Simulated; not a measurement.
# Tb2Ge2S8K2, PBE: a self-consistent calculation at fixed positions

Program: an electronic-structure code (development build), plane waves with its own PAW datasets. The cell is strained, with displaced atoms. It was generated, and needn't be a real material.

## Input

Lengths are in Å, energies in eV and positions fractional. Keys for the starting density, mixing and convergence are left out.

```yaml
crystal:
  lattice:
    - [6.426705, -0.001052, -0.006868]
    - [-0.001081, 6.586464, -0.005224]
    - [-2.653982, -0.006014, 8.130346]
  atoms:
    - { symbol: Tb, position: [0.218262, 0.112899, 0.530002] }
    - { symbol: Tb, position: [0.781643, 0.632511, 0.445166] }
    - { symbol: Ge, position: [0.233092, 0.587666, 0.307582] }
    - { symbol: Ge, position: [0.773438, 0.11204, 0.690513] }
    - { symbol: S, position: [0.028048, 0.87407, 0.28865] }
    - { symbol: S, position: [0.984587, 0.365762, 0.719306] }
    - { symbol: S, position: [0.032419, 0.850231, 0.745008] }
    - { symbol: S, position: [0.997798, 0.358614, 0.286212] }
    - { symbol: S, position: [0.581468, 0.100655, 0.855158] }
    - { symbol: S, position: [0.412193, 0.603969, 0.16626] }
    - { symbol: S, position: [0.579302, 0.047346, 0.430727] }
    - { symbol: S, position: [0.44382, 0.5579, 0.553536] }
    - { symbol: K, position: [0.286443, 0.099068, 0.077763] }
    - { symbol: K, position: [0.754246, 0.614204, 0.94851] }
kpoints:
  mp_grid: { grid: [3, 3, 3], shift: [0.5, 0.0, 0.5] }
magnetization:
  spin_polarized: false
scf:
  occupations: { method: fermi_dirac }
  lower_state_search: "off"
hamiltonian:
  pseudopotentials: { kind: paw }
  xc: pbe
basis:
  ecutwfc: 420
```

## Result

- Free energy: -38774.0893 eV per cell, -2769.5778 eV per atom (its zero depends on the PAW datasets)
- Energy extrapolated to zero smearing: -38773.2300 eV per cell
- Valence electrons: 132
- k-points at the start of the run: 14
- Spin: not polarised

Electrons near each atom are the smooth valence density's integral over a sphere (radii in Å: Tb 1.40, Ge 1.40, S 1.32, K 1.40). The spheres may overlap, only waves up to 11 Å⁻¹ are summed, and the values aren't ionic charges.

| Atom | Electrons |
|---|---|
| Tb 1 | 16.81 |
| Tb 2 | 16.79 |
| Ge 3 | 14.09 |
| Ge 4 | 13.53 |
| S 5 | 5.44 |
| S 6 | 5.43 |
| S 7 | 5.29 |
| S 8 | 5.54 |
| S 9 | 5.38 |
| S 10 | 5.70 |
| S 11 | 5.39 |
| S 12 | 5.47 |
| K 13 | 7.83 |
| K 14 | 7.82 |

Long-wave Fourier components of the smooth valence density, as its integral over the cell times exp(-iG·r), in electrons:

| h k l | d, Å | Re | Im |
|---|---|---|---|
| 0 0 1 | 8.127 | -35.7 | -4.53 |
| 0 1 0 | 6.587 | 0.95 | 0.88 |
| 1 0 0 | 6.107 | 10.1 | -0.73 |
| 1 0 -1 | 5.832 | 14.7 | -0.50 |
| 0 1 -1 | 5.121 | -18.7 | -21.1 |
| 0 1 1 | 5.113 | 17.7 | 21.9 |
| 1 -1 0 | 4.480 | 8.69 | -7.44 |
| 1 1 0 | 4.476 | -10.4 | -6.71 |
| 1 1 -1 | 4.367 | 5.65 | 0.33 |
| 1 -1 -1 | 4.365 | -9.00 | 3.48 |
| 1 0 1 | 4.284 | -28.2 | 2.17 |
| 0 0 2 | 4.064 | 4.17 | 5.01 |
| 1 0 -2 | 4.007 | -1.44 | -1.35 |
| 1 -1 1 | 3.593 | -8.51 | -0.97 |

This state isn't known to be the ground state.
